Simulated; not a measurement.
# Ca4Cd2Sb3As, r2SCAN: a self-consistent calculation at fixed positions

Program: an electronic-structure code (development build), plane waves with its own PAW datasets. The cell is a crystal's, with a point defect. It was generated, and needn't be a real material.

## Input

Lengths are in Å, energies in eV and positions fractional. Keys for the starting density, mixing and convergence are left out.

```yaml
crystal:
  lattice:
    - [4.430494, -0.012601, -0.014431]
    - [2.239127, -8.493693, 0.009196]
    - [0.025306, 0.015186, -7.803431]
  atoms:
    - { symbol: Ca, position: [0.268446, 0.403786, 0.396625] }
    - { symbol: Ca, position: [0.718865, 0.595084, 0.902626] }
    - { symbol: Ca, position: [0.440117, 0.075133, 0.729358] }
    - { symbol: Ca, position: [0.546191, 0.929761, 0.222696] }
    - { symbol: Cd, position: [0.122566, 0.802408, 0.573077] }
    - { symbol: Cd, position: [0.899608, 0.177665, 0.080996] }
    - { symbol: Sb, position: [0.09134, 0.873188, 0.933859] }
    - { symbol: Sb, position: [0.949045, 0.117642, 0.441673] }
    - { symbol: Sb, position: [0.325362, 0.345669, 0.010979] }
    - { symbol: As, position: [0.674564, 0.665309, 0.510199] }
kpoints:
  mp_grid: { grid: [4, 2, 3], shift: [0.5, 0.5, 0.0] }
magnetization:
  spin_polarized: false
scf:
  occupations: { method: fermi_dirac }
  lower_state_search: "off"
hamiltonian:
  pseudopotentials: { kind: paw }
  xc: r2scan
basis:
  ecutwfc: 500
```

## Result

- Free energy: -48194.2285 eV per cell, -4819.4229 eV per atom (its zero depends on the PAW datasets)
- Energy extrapolated to zero smearing: -48194.2284 eV per cell
- Valence electrons: 140
- k-points at the start of the run: 12
- Spin: not polarised

Electrons near each atom are the smooth valence density's integral over a sphere (radii in Å: Ca 1.40, Cd 1.40, Sb 1.40, As 1.40). The spheres may overlap, only waves up to 11 Å⁻¹ are summed, and the values aren't ionic charges.

| Atom | Electrons |
|---|---|
| Ca 1 | 8.33 |
| Ca 2 | 8.35 |
| Ca 3 | 8.41 |
| Ca 4 | 8.40 |
| Cd 5 | 18.88 |
| Cd 6 | 18.91 |
| Sb 7 | 13.31 |
| Sb 8 | 13.30 |
| Sb 9 | 13.34 |
| As 10 | 14.17 |

Long-wave Fourier components of the smooth valence density, as its integral over the cell times exp(-iG·r), in electrons:

| h k l | d, Å | Re | Im |
|---|---|---|---|
| 0 1 0 | 8.487 | 20.7 | 1.95 |
| 0 0 1 | 7.803 | -0.48 | -0.46 |
| 0 1 -1 | 5.756 | 22.5 | -25.2 |
| 0 1 1 | 5.733 | -21.1 | -26.8 |
| 1 1 0 | 4.293 | 18.1 | -3.34 |
| 1 0 0 | 4.281 | 18.7 | -4.22 |
| 0 2 0 | 4.244 | -18.2 | -3.13 |
| 0 0 2 | 3.902 | 46.7 | -4.48 |
| 1 1 1 | 3.770 | -1.06 | 3.50 |
| 1 0 1 | 3.765 | 7.30 | -0.99 |
| 1 1 -1 | 3.753 | 3.61 | 2.68 |
| 1 0 -1 | 3.742 | -8.41 | 1.63 |
| 0 2 -1 | 3.734 | 2.92 | 13.9 |
| 0 2 1 | 3.722 | 4.32 | 10.6 |

This state isn't known to be the ground state.
